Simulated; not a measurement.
# AuO4H8, r2SCAN: a self-consistent calculation at fixed positions

Program: an electronic-structure code (development build), plane waves with its own PAW datasets. The system is an isolated atom, molecule or cluster in a periodic box.

## Input

Lengths are in Å, energies in eV and positions fractional. Keys for the starting density, mixing and convergence are left out.

```yaml
crystal:
  lattice:
    - [15.846168, 0.0, 0.0]
    - [0.0, 15.846168, 0.0]
    - [0.0, 0.0, 15.846168]
  atoms:
    - { symbol: Au, position: [0.5, 0.5, 0.5] }
    - { symbol: O, position: [0.627110409, 0.5, 0.5] }
    - { symbol: H, position: [0.663838532, 0.5, 0.548970831] }
    - { symbol: H, position: [0.663838532, 0.5, 0.451029169] }
    - { symbol: O, position: [0.5, 0.627110409, 0.5] }
    - { symbol: H, position: [0.5, 0.663838532, 0.548970831] }
    - { symbol: H, position: [0.5, 0.663838532, 0.451029169] }
    - { symbol: O, position: [0.372889591, 0.5, 0.5] }
    - { symbol: H, position: [0.336161468, 0.5, 0.548970831] }
    - { symbol: H, position: [0.336161468, 0.5, 0.451029169] }
    - { symbol: O, position: [0.5, 0.372889591, 0.5] }
    - { symbol: H, position: [0.5, 0.336161468, 0.548970831] }
    - { symbol: H, position: [0.5, 0.336161468, 0.451029169] }
kpoints:
  mp_grid: { grid: [1, 1, 1], shift: [0.0, 0.0, 0.0] }
magnetization:
  spin_polarized: true
scf:
  occupations: { method: gaussian, width: 0.0132 }
hamiltonian:
  pseudopotentials: { kind: paw }
  xc: r2scan
basis:
  ecutwfc: 500
```

## Result

- Free energy: -15557.8079 eV per cell, -1196.7545 eV per atom (its zero depends on the PAW datasets)
- Energy extrapolated to zero smearing: -15557.8079 eV per cell
- Valence electrons: 51
- k-points at the start of the run: 1
- Spin: collinear
- Total spin moment of the cell: about 1.0 μB

Electrons near each atom are the smooth valence density's integral over a sphere (radii in Å: Au 1.40, O 0.95, H 0.66). The spheres may overlap, only waves up to 11 Å⁻¹ are summed, and the values aren't ionic charges. The spin moments are the program's own, from other spheres that don't overlap.

| Atom | Electrons | Spin moment, μB |
|---|---|---|
| Au 1 | 18.34 | 0.01 |
| O 2 | 6.06 | 0.01 |
| H 3 | 1.04 | 0.00 |
| H 4 | 1.04 | 0.00 |
| O 5 | 6.06 | 0.01 |
| H 6 | 1.04 | 0.00 |
| H 7 | 1.04 | 0.00 |
| O 8 | 6.06 | 0.01 |
| H 9 | 1.04 | 0.00 |
| H 10 | 1.04 | 0.00 |
| O 11 | 6.06 | 0.01 |
| H 12 | 1.04 | 0.00 |
| H 13 | 1.04 | 0.00 |

Long-wave Fourier components of the smooth valence density, as its integral over the cell times exp(-iG·r), in electrons:

| h k l | d, Å | Re | Im |
|---|---|---|---|
| 0 0 1 | 15.846 | -49.8 | 0.00 |
| 0 1 0 | 15.846 | -44.7 | 0.00 |
| 1 0 0 | 15.846 | -44.7 | 0.00 |
| 0 1 1 | 11.205 | 43.7 | 0.00 |
| 0 1 -1 | 11.205 | 43.7 | 0.00 |
| 1 0 1 | 11.205 | 43.7 | 0.00 |
| 1 0 -1 | 11.205 | 43.7 | 0.00 |
| 1 1 0 | 11.205 | 38.6 | 0.00 |
| 1 -1 0 | 11.205 | 38.6 | 0.00 |
| 1 1 1 | 9.149 | -37.8 | 0.00 |
| 1 1 -1 | 9.149 | -37.8 | 0.00 |
| 1 -1 1 | 9.149 | -37.8 | 0.00 |
| 1 -1 -1 | 9.149 | -37.8 | 0.00 |
| 0 0 2 | 7.923 | 46.5 | 0.00 |

This state isn't known to be the ground state.
